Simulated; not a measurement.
# Cs2Sm2Ag2Se6, PBE: a self-consistent calculation at fixed positions

Program: an electronic-structure code (development build), plane waves with its own PAW datasets. The cell is a known structure type with other elements put in, at an estimated volume. It was generated, and needn't be a real material.

## Input

Lengths are in Å, energies in eV and positions fractional. Keys for the starting density, mixing and convergence are left out.

```yaml
crystal:
  lattice:
    - [4.265464, 0.0, 0.0]
    - [2.132732, -8.019857, 0.0]
    - [0.0, 0.0, -11.317785]
  atoms:
    - { symbol: Cs, position: [0.74339, 0.51322, 0.75] }
    - { symbol: Cs, position: [0.25661, 0.48678, 0.25] }
    - { symbol: Sm, position: [0.0, 0.0, 0.0] }
    - { symbol: Sm, position: [0.0, 0.0, 0.5] }
    - { symbol: Ag, position: [0.46023, 0.07954, 0.75] }
    - { symbol: Ag, position: [0.53977, 0.92046, 0.25] }
    - { symbol: Se, position: [0.3756, 0.2488, 0.94006] }
    - { symbol: Se, position: [0.6244, 0.7512, 0.44006] }
    - { symbol: Se, position: [0.6244, 0.7512, 0.05994] }
    - { symbol: Se, position: [0.3756, 0.2488, 0.55994] }
    - { symbol: Se, position: [0.05897, 0.88206, 0.75] }
    - { symbol: Se, position: [0.94103, 0.11794, 0.25] }
kpoints:
  mp_grid: { grid: [5, 3, 2], shift: [0.5, 0.0, 0.0] }
magnetization:
  spin_polarized: false
scf:
  occupations: { method: fermi_dirac, width: 0.0251 }
  lower_state_search: "off"
hamiltonian:
  pseudopotentials: { kind: paw }
  xc: pbe
basis:
  ecutwfc: 420
```

## Result

- Free energy: -75830.3184 eV per cell, -6319.1932 eV per atom (its zero depends on the PAW datasets)
- Energy extrapolated to zero smearing: -75830.2660 eV per cell
- Valence electrons: 184
- k-points at the start of the run: 16
- Spin: not polarised

Electrons near each atom are the smooth valence density's integral over a sphere (radii in Å: Cs 1.40, Sm 1.40, Ag 1.40, Se 1.40). The spheres may overlap, only waves up to 11 Å⁻¹ are summed, and the values aren't ionic charges.

| Atom | Electrons |
|---|---|
| Cs 1 | 6.71 |
| Cs 2 | 6.71 |
| Sm 3 | 13.57 |
| Sm 4 | 13.57 |
| Ag 5 | 18.14 |
| Ag 6 | 18.14 |
| Se 7 | 15.01 |
| Se 8 | 15.01 |
| Se 9 | 15.01 |
| Se 10 | 15.01 |
| Se 11 | 15.03 |
| Se 12 | 15.03 |

Long-wave Fourier components of the smooth valence density, as its integral over the cell times exp(-iG·r), in electrons:

| h k l | d, Å | Re | Im |
|---|---|---|---|
| 0 1 0 | 8.020 | 67.6 | 0.00 |
| 0 1 1 | 6.544 | 17.2 | 0.00 |
| 0 1 -1 | 6.544 | -17.2 | 0.00 |
| 0 0 2 | 5.659 | -7.08 | 0.00 |
| 0 1 2 | 4.624 | -12.9 | 0.00 |
| 0 1 -2 | 4.624 | -12.9 | 0.00 |
| 1 0 0 | 4.122 | -20.2 | 0.00 |
| 1 1 0 | 4.122 | -20.2 | 0.00 |
| 0 2 0 | 4.010 | -1.84 | 0.00 |
| 1 0 1 | 3.873 | 20.3 | 0.00 |
| 1 0 -1 | 3.873 | -20.3 | 0.00 |
| 1 1 1 | 3.873 | -20.3 | 0.00 |
| 1 1 -1 | 3.873 | 20.3 | 0.00 |
| 0 2 1 | 3.780 | 1.33 | 0.00 |

This state isn't known to be the ground state.
